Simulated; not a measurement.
# Dy4S8Ni4, r2SCAN: a self-consistent calculation at fixed positions

Program: an electronic-structure code (development build), plane waves with its own PAW datasets. The cell is a known structure type with other elements put in, at an estimated volume. It was generated, and needn't be a real material.

## Input

Lengths are in Å, energies in eV and positions fractional. Keys for the starting density, mixing and convergence are left out.

```yaml
crystal:
  lattice:
    - [6.414396, 0.0, 0.0]
    - [0.0, 7.059363, 0.0]
    - [-0.997257, 0.0, 6.642645]
  atoms:
    - { symbol: Dy, position: [0.8074, 0.05211, 0.19748] }
    - { symbol: Dy, position: [0.1926, 0.55211, 0.30252] }
    - { symbol: Dy, position: [0.1926, 0.94789, 0.80252] }
    - { symbol: Dy, position: [0.8074, 0.44789, 0.69748] }
    - { symbol: S, position: [0.4115, 0.61591, 0.71912] }
    - { symbol: S, position: [0.5885, 0.11591, 0.78088] }
    - { symbol: S, position: [0.5885, 0.38409, 0.28088] }
    - { symbol: S, position: [0.4115, 0.88409, 0.21912] }
    - { symbol: Ni, position: [0.41284, 0.15604, 0.43767] }
    - { symbol: Ni, position: [0.58716, 0.65604, 0.06233] }
    - { symbol: Ni, position: [0.58716, 0.84396, 0.56233] }
    - { symbol: Ni, position: [0.41284, 0.34396, 0.93767] }
    - { symbol: S, position: [0.08125, 0.228, 0.50074] }
    - { symbol: S, position: [0.91875, 0.728, 0.99926] }
    - { symbol: S, position: [0.91875, 0.772, 0.49926] }
    - { symbol: S, position: [0.08125, 0.272, 0.00074] }
kpoints:
  mp_grid: { grid: [3, 3, 3], shift: [0.0, 0.0, 0.5] }
magnetization:
  spin_polarized: false
scf:
  occupations: { method: fermi_dirac }
  lower_state_search: standard
hamiltonian:
  pseudopotentials: { kind: paw }
  xc: r2scan
basis:
  ecutwfc: 500
```

## Result

- Free energy: -73104.5447 eV per cell, -4569.0340 eV per atom (its zero depends on the PAW datasets)
- Energy extrapolated to zero smearing: -73103.8617 eV per cell
- Valence electrons: 200
- k-points at the start of the run: 10
- Spin: not polarised

Electrons near each atom are the smooth valence density's integral over a sphere (radii in Å: Dy 1.40, S 1.32, Ni 1.38). The spheres may overlap, only waves up to 11 Å⁻¹ are summed, and the values aren't ionic charges.

| Atom | Electrons |
|---|---|
| Dy 1 | 17.79 |
| Dy 2 | 17.79 |
| Dy 3 | 17.79 |
| Dy 4 | 17.79 |
| S 5 | 5.45 |
| S 6 | 5.45 |
| S 7 | 5.45 |
| S 8 | 5.45 |
| Ni 9 | 17.67 |
| Ni 10 | 17.67 |
| Ni 11 | 17.67 |
| Ni 12 | 17.67 |
| S 13 | 5.48 |
| S 14 | 5.48 |
| S 15 | 5.48 |
| S 16 | 5.48 |

Long-wave Fourier components of the smooth valence density, as its integral over the cell times exp(-iG·r), in electrons:

| h k l | d, Å | Re | Im |
|---|---|---|---|
| 1 0 0 | 6.343 | -31.8 | 0.00 |
| 0 1 1 | 4.838 | -13.0 | 0.00 |
| 0 1 -1 | 4.838 | -13.0 | 0.00 |
| 1 1 0 | 4.718 | -10.7 | 0.00 |
| 1 -1 0 | 4.718 | 10.7 | 0.00 |
| 1 1 -1 | 4.064 | -8.14 | 0.00 |
| 1 -1 -1 | 4.064 | -8.14 | 0.00 |
| 1 1 1 | 3.661 | 64.5 | 0.00 |
| 1 -1 1 | 3.661 | 64.5 | 0.00 |
| 0 2 0 | 3.530 | 10.5 | 0.00 |
| 0 0 2 | 3.321 | -1.20 | 0.00 |
| 2 0 0 | 3.172 | -2.42 | 0.00 |
| 1 0 -2 | 3.140 | -76.9 | 0.00 |
| 0 2 1 | 3.117 | -38.4 | 0.00 |

This state isn't known to be the ground state.
